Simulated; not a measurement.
# DyGe6Mn6, a composed functional: a self-consistent calculation at fixed positions

Program: an electronic-structure code (development build), plane waves with its own PAW datasets. The cell is strained, with displaced atoms. It was generated, and needn't be a real material.

## Input

Lengths are in Å, energies in eV and positions fractional. Keys for the starting density, mixing and convergence are left out.

```yaml
crystal:
  lattice:
    - [2.63315, 4.438456, 0.073844]
    - [-2.513209, 4.369208, 0.057658]
    - [0.025336, 0.118841, 8.161401]
  atoms:
    - { symbol: Dy, position: [0.015507, 0.039577, 0.991645] }
    - { symbol: Ge, position: [0.353067, 0.328046, 0.494286] }
    - { symbol: Ge, position: [0.671551, 0.676927, 0.496323] }
    - { symbol: Ge, position: [0.365045, 0.316062, 0.997817] }
    - { symbol: Ge, position: [0.673721, 0.645749, 0.005348] }
    - { symbol: Ge, position: [0.972734, 0.993501, 0.345538] }
    - { symbol: Ge, position: [0.002208, 0.004061, 0.657392] }
    - { symbol: Mn, position: [0.490697, 0.496173, 0.265447] }
    - { symbol: Mn, position: [0.484292, 0.004654, 0.252647] }
    - { symbol: Mn, position: [0.034103, 0.470485, 0.250858] }
    - { symbol: Mn, position: [0.027403, 0.485965, 0.7377] }
    - { symbol: Mn, position: [0.507344, 0.007219, 0.757236] }
    - { symbol: Mn, position: [0.503128, 0.492687, 0.760603] }
kpoints:
  mp_grid: { grid: [4, 4, 3], shift: [0.5, 0.5, 0.5] }
magnetization:
  spin_polarized: false
scf:
  occupations: { method: fermi_dirac }
  lower_state_search: standard
hamiltonian:
  pseudopotentials: { kind: paw }
  xc: { exchange: r2scan, correlation: pbesol }
basis:
  ecutwfc: 500
```

## Result

- Free energy: -59919.1613 eV per cell, -4609.1663 eV per atom (its zero depends on the PAW datasets)
- Energy extrapolated to zero smearing: -59918.7661 eV per cell
- Valence electrons: 194
- k-points at the start of the run: 24
- Spin: not polarised

Electrons near each atom are the smooth valence density's integral over a sphere (radii in Å: Dy 1.40, Ge 1.40, Mn 1.40). The spheres may overlap, only waves up to 11 Å⁻¹ are summed, and the values aren't ionic charges.

| Atom | Electrons |
|---|---|
| Dy 1 | 18.04 |
| Ge 2 | 13.35 |
| Ge 3 | 13.17 |
| Ge 4 | 13.44 |
| Ge 5 | 13.32 |
| Ge 6 | 13.12 |
| Ge 7 | 13.17 |
| Mn 8 | 15.03 |
| Mn 9 | 15.01 |
| Mn 10 | 14.94 |
| Mn 11 | 14.87 |
| Mn 12 | 14.94 |
| Mn 13 | 14.95 |

Long-wave Fourier components of the smooth valence density, as its integral over the cell times exp(-iG·r), in electrons:

| h k l | d, Å | Re | Im |
|---|---|---|---|
| 0 0 1 | 8.159 | 2.63 | 0.05 |
| 1 0 0 | 4.495 | -12.3 | -3.19 |
| 1 1 0 | 4.401 | -8.59 | 0.76 |
| 0 1 0 | 4.391 | -8.72 | -10.2 |
| 0 0 2 | 4.079 | -21.2 | 6.41 |
| 1 0 1 | 3.970 | -0.02 | -0.05 |
| 1 1 1 | 3.922 | 4.08 | -5.62 |
| 1 0 -1 | 3.904 | 2.09 | -2.97 |
| 0 1 1 | 3.882 | 3.06 | -4.03 |
| 0 1 -1 | 3.850 | 2.22 | -6.38 |
| 1 1 -1 | 3.827 | 3.39 | -8.78 |
| 1 0 2 | 3.051 | 4.25 | -0.11 |
| 1 1 2 | 3.037 | 4.67 | -2.08 |
| 0 1 2 | 3.003 | 7.25 | 0.73 |

This state isn't known to be the ground state.
